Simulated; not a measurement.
# C3Mo2Ho2, PBE: a self-consistent calculation at fixed positions

Program: an electronic-structure code (development build), plane waves with its own PAW datasets. The cell is strained, with displaced atoms. It was generated, and needn't be a real material.

## Input

Lengths are in Å, energies in eV and positions fractional. Keys for the starting density, mixing and convergence are left out.

```yaml
crystal:
  lattice:
    - [0.005168, 3.331365, -0.002664]
    - [5.811758, -1.656643, 0.006471]
    - [2.081959, 0.007467, -5.267024]
  atoms:
    - { symbol: C, position: [0.753287, 0.496568, 0.73662] }
    - { symbol: C, position: [0.230711, 0.528653, 0.254244] }
    - { symbol: C, position: [0.017692, 0.014583, 0.993476] }
    - { symbol: Mo, position: [0.125263, 0.29925, 0.669475] }
    - { symbol: Mo, position: [0.845755, 0.722007, 0.327906] }
    - { symbol: Ho, position: [0.39455, 0.763684, 0.835247] }
    - { symbol: Ho, position: [0.65667, 0.22873, 0.168341] }
kpoints:
  mp_grid: { grid: [6, 4, 4], shift: [0.0, 0.0, 0.0] }
magnetization:
  spin_polarized: false
scf:
  occupations: { method: fermi_dirac }
  lower_state_search: "off"
hamiltonian:
  pseudopotentials: { kind: paw }
  xc: pbe
basis:
  ecutwfc: 420
```

## Result

- Free energy: -33299.9789 eV per cell, -4757.1398 eV per atom (its zero depends on the PAW datasets)
- Energy extrapolated to zero smearing: -33299.3564 eV per cell
- Valence electrons: 82
- k-points at the start of the run: 52
- Spin: not polarised

Electrons near each atom are the smooth valence density's integral over a sphere (radii in Å: C 1.06, Mo 1.40, Ho 1.40). The spheres may overlap, only waves up to 11 Å⁻¹ are summed, and the values aren't ionic charges.

| Atom | Electrons |
|---|---|
| C 1 | 3.89 |
| C 2 | 3.87 |
| C 3 | 3.94 |
| Mo 4 | 13.00 |
| Mo 5 | 12.95 |
| Ho 6 | 19.18 |
| Ho 7 | 19.16 |

Long-wave Fourier components of the smooth valence density, as the integral over the cell of the density times exp(-iG·r), in electrons:

| h k l | d, Å | Re | Im |
|---|---|---|---|
| 0 1 0 | 5.409 | -4.95 | 0.69 |
| 0 0 1 | 5.269 | 10.1 | -0.15 |
| 0 1 1 | 4.742 | -2.57 | -1.80 |
| 0 1 -1 | 3.228 | 16.2 | 1.52 |
| 1 0 0 | 3.186 | -5.59 | 3.78 |
| 1 -1 0 | 3.182 | -11.0 | 5.56 |
| 0 2 1 | 2.872 | -16.6 | -0.86 |
| 1 0 1 | 2.869 | 10.8 | -1.31 |
| 1 -1 -1 | 2.862 | 6.90 | -0.16 |
| 0 1 2 | 2.808 | -26.7 | 0.34 |
| 0 2 0 | 2.705 | -30.3 | -0.62 |
| 0 0 2 | 2.634 | -21.4 | 0.09 |
| 1 -1 1 | 2.604 | -28.8 | 2.92 |
| 1 0 -1 | 2.603 | -30.3 | 2.27 |

This state isn't known to be the ground state. Spin polarisation was switched off, and a magnetic state may lie much lower.
